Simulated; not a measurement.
# AgAu, PBE: a self-consistent calculation at fixed positions

Program: an electronic-structure code (development build), plane waves with its own PAW datasets. The system is an isolated atom, molecule or cluster in a periodic box.

## Input

Lengths are in Å, energies in eV and positions fractional. Keys for the starting density, mixing and convergence are left out.

```yaml
crystal:
  lattice:
    - [10.273041, 0.0, 0.0]
    - [0.0, 10.947024, 0.0]
    - [0.0, 0.0, 11.881068]
  atoms:
    - { symbol: Ag, position: [0.468877166, 0.427561426, 0.39481528], spin: 1.0 }
    - { symbol: Au, position: [0.531122834, 0.572438574, 0.60518472], spin: 1.0 }
kpoints:
  mp_grid: { grid: [1, 1, 1], shift: [0.0, 0.0, 0.0] }
magnetization:
  spin_polarized: true
scf:
  occupations: { method: fermi_dirac, width: 0.039 }
hamiltonian:
  pseudopotentials: { kind: paw }
  xc: pbe
basis:
  ecutwfc: 420
```

## Result

- Free energy: -20736.0093 eV per cell, -10368.0047 eV per atom (its zero depends on the PAW datasets)
- Energy extrapolated to zero smearing: -20736.0093 eV per cell
- Valence electrons: 38
- k-points at the start of the run: 1
- Spin: collinear, with every site's spin moment under 0.01 μB

Electrons near each atom are the smooth valence density's integral over a sphere (radii in Å: Ag 1.40, Au 1.40). The spheres may overlap, only waves up to 11 Å⁻¹ are summed, and the values aren't ionic charges.

| Atom | Electrons |
|---|---|
| Ag 1 | 17.75 |
| Au 2 | 17.60 |

Long-wave Fourier components of the smooth valence density, as its integral over the cell times exp(-iG·r), in electrons:

| h k l | d, Å | Re | Im |
|---|---|---|---|
| 0 0 1 | 11.881 | -29.1 | 0.17 |
| 0 1 0 | 10.947 | -32.9 | 0.11 |
| 1 0 0 | 10.273 | -35.7 | 0.04 |
| 0 1 1 | 8.051 | 15.8 | -0.13 |
| 0 1 -1 | 8.051 | 34.7 | 0.02 |
| 1 0 1 | 7.771 | 23.3 | -0.08 |
| 1 0 -1 | 7.771 | 31.6 | 0.04 |
| 1 1 0 | 7.491 | 28.0 | -0.04 |
| 1 -1 0 | 7.491 | 33.9 | 0.01 |
| 1 1 1 | 6.337 | -8.97 | -0.02 |
| 1 1 -1 | 6.337 | -34.0 | 0.00 |
| 1 -1 1 | 6.337 | -31.3 | -0.03 |
| 1 -1 -1 | 6.337 | -20.7 | 0.04 |
| 0 0 2 | 5.941 | 8.49 | 0.07 |

This state isn't known to be the ground state.
